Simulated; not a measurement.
# Cr2F6TiSe2, r2SCAN: a self-consistent calculation at fixed positions

Program: an electronic-structure code (development build), plane waves with its own PAW datasets. The cell is a stack of two films. It was generated, and needn't be a real material.

## Input

Lengths are in Å, energies in eV and positions fractional. Keys for the starting density, mixing and convergence are left out.

```yaml
crystal:
  lattice:
    - [4.159406, 0.044546, -0.188581]
    - [-2.121319, -3.853855, 0.042811]
    - [-0.479981, 0.140243, 10.881741]
  atoms:
    - { symbol: Cr, position: [0.88193, 0.21267, 0.166898], spin: 3.0 }
    - { symbol: Cr, position: [0.578972, 0.633539, 0.402081], spin: 3.0 }
    - { symbol: F, position: [0.038991, 0.837182, 0.467434] }
    - { symbol: F, position: [0.130415, 0.006832, 0.127542] }
    - { symbol: F, position: [0.541255, 0.907551, 0.278348] }
    - { symbol: F, position: [0.126653, 0.404797, 0.391554] }
    - { symbol: F, position: [0.7047, 0.488402, 0.216035] }
    - { symbol: F, position: [0.208669, 0.544113, 0.041442] }
    - { symbol: Ti, position: [0.866694, 0.159012, 0.757146], spin: 1.0 }
    - { symbol: Se, position: [0.514719, 0.470527, 0.860413] }
    - { symbol: Se, position: [0.177267, 0.837878, 0.665275] }
kpoints:
  mp_grid: { grid: [5, 5, 2], shift: [0.0, 0.5, 0.5] }
magnetization:
  spin_polarized: true
scf:
  occupations: { method: fermi_dirac }
hamiltonian:
  pseudopotentials: { kind: paw }
  xc: r2scan
basis:
  ecutwfc: 500
```

## Result

- Free energy: -25085.7953 eV per cell, -2280.5268 eV per atom (its zero depends on the PAW datasets)
- Energy extrapolated to zero smearing: -25085.7193 eV per cell
- Valence electrons: 114
- k-points at the start of the run: 25
- Spin: collinear
- Total spin moment of the cell: about 6.3 μB

Electrons near each atom are the smooth valence density's integral over a sphere (radii in Å: Cr 1.40, F 0.96, Ti 1.40, Se 1.40). The spheres may overlap, only waves up to 11 Å⁻¹ are summed, and the values aren't ionic charges. The spin moments are the program's own, from other spheres that don't overlap.

| Atom | Electrons | Spin moment, μB |
|---|---|---|
| Cr 1 | 13.99 | 2.29 |
| Cr 2 | 14.80 | 2.27 |
| F 3 | 6.82 | 0.01 |
| F 4 | 6.75 | -0.03 |
| F 5 | 6.81 | 0.03 |
| F 6 | 6.87 | 0.04 |
| F 7 | 6.77 | 0.00 |
| F 8 | 6.68 | -0.02 |
| Ti 9 | 10.61 | 0.03 |
| Se 10 | 14.93 | -0.04 |
| Se 11 | 15.05 | -0.03 |

Long-wave Fourier components of the smooth valence density, as its integral over the cell times exp(-iG·r), in electrons:

| h k l | d, Å | Re | Im |
|---|---|---|---|
| 0 0 1 | 10.846 | -1.98 | -8.79 |
| 0 0 2 | 5.423 | -20.5 | 2.07 |
| 0 1 0 | 3.830 | -8.37 | 4.99 |
| 1 -1 0 | 3.682 | 7.05 | 6.44 |
| 0 1 -1 | 3.643 | -4.23 | -23.0 |
| 0 0 3 | 3.615 | -9.65 | -18.9 |
| 1 0 0 | 3.611 | 5.45 | -0.70 |
| 0 1 1 | 3.580 | -9.18 | -16.4 |
| 1 -1 -1 | 3.559 | -12.4 | 5.24 |
| 1 0 -1 | 3.524 | -13.6 | 3.27 |
| 1 -1 1 | 3.419 | 12.7 | 6.48 |
| 1 0 1 | 3.336 | 7.51 | 2.31 |
| 0 1 -2 | 3.170 | -7.30 | 37.5 |
| 1 -1 -2 | 3.145 | 19.6 | -26.7 |

This state isn't known to be the ground state.
